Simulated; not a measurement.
# Sb2Te2U2, r2SCAN: a self-consistent calculation at fixed positions

Program: an electronic-structure code (development build), plane waves with its own PAW datasets. The cell matches entry 1537528 of the Crystallography Open Database, at 1.006 times its volume per atom.

## Input

Lengths are in Å, energies in eV and positions fractional. Keys for the starting density, mixing and convergence are left out.

```yaml
crystal:
  lattice:
    - [4.327216, 0.0, 0.0]
    - [0.0, 4.327216, 0.0]
    - [0.0, 0.0, 9.07528]
  atoms:
    - { symbol: Sb, position: [0.0, 0.0, 0.0] }
    - { symbol: Sb, position: [0.5, 0.5, 0.0] }
    - { symbol: Te, position: [0.0, 0.5, 0.6289] }
    - { symbol: Te, position: [0.5, 0.0, 0.3711] }
    - { symbol: U, position: [0.0, 0.5, 0.2685] }
    - { symbol: U, position: [0.5, 0.0, 0.7315] }
kpoints:
  mp_grid: { grid: [4, 4, 2], shift: [0.5, 0.5, 0.0] }
magnetization:
  spin_polarized: false
scf:
  occupations: { method: cold, width: 0.0358 }
hamiltonian:
  pseudopotentials: { kind: paw }
  xc: r2scan
basis:
  ecutwfc: 500
```

## Result

- Free energy: -55188.6987 eV per cell, -9198.1164 eV per atom (its zero depends on the PAW datasets)
- Energy extrapolated to zero smearing: -55188.6987 eV per cell
- Valence electrons: 90
- k-points at the start of the run: 16 (the crystal's symmetry wasn't imposed)
- Spin: not polarised

Electrons near each atom are the smooth valence density's integral over a sphere (radii in Å: Sb 1.40, Te 1.40, U 1.40). The spheres may overlap, only waves up to 11 Å⁻¹ are summed, and the values aren't ionic charges.

| Atom | Electrons |
|---|---|
| Sb 1 | 13.21 |
| Sb 2 | 13.21 |
| Te 3 | 14.24 |
| Te 4 | 14.24 |
| U 5 | 10.80 |
| U 6 | 10.80 |

Long-wave Fourier components of the smooth valence density, as the integral over the cell of the density times exp(-iG·r), in electrons:

| h k l | d, Å | Re | Im |
|---|---|---|---|
| 0 0 1 | 9.075 | 4.53 | 0.00 |
| 0 0 2 | 4.538 | 4.54 | 0.00 |
| 0 1 1 | 3.906 | 0.00 | -1.16 |
| 0 1 -1 | 3.906 | 0.00 | 1.16 |
| 1 0 1 | 3.906 | 0.00 | 1.25 |
| 1 0 -1 | 3.906 | 0.00 | -1.25 |
| 0 1 2 | 3.132 | 0.00 | 17.0 |
| 0 1 -2 | 3.132 | 0.00 | -17.0 |
| 1 0 2 | 3.132 | 0.00 | -17.0 |
| 1 0 -2 | 3.132 | 0.00 | 17.0 |
| 1 1 0 | 3.060 | -12.2 | 0.00 |
| 1 -1 0 | 3.060 | -12.2 | 0.00 |
| 0 0 3 | 3.025 | 35.8 | 0.00 |
| 1 1 1 | 2.899 | 31.0 | 0.00 |

This state isn't known to be the ground state.
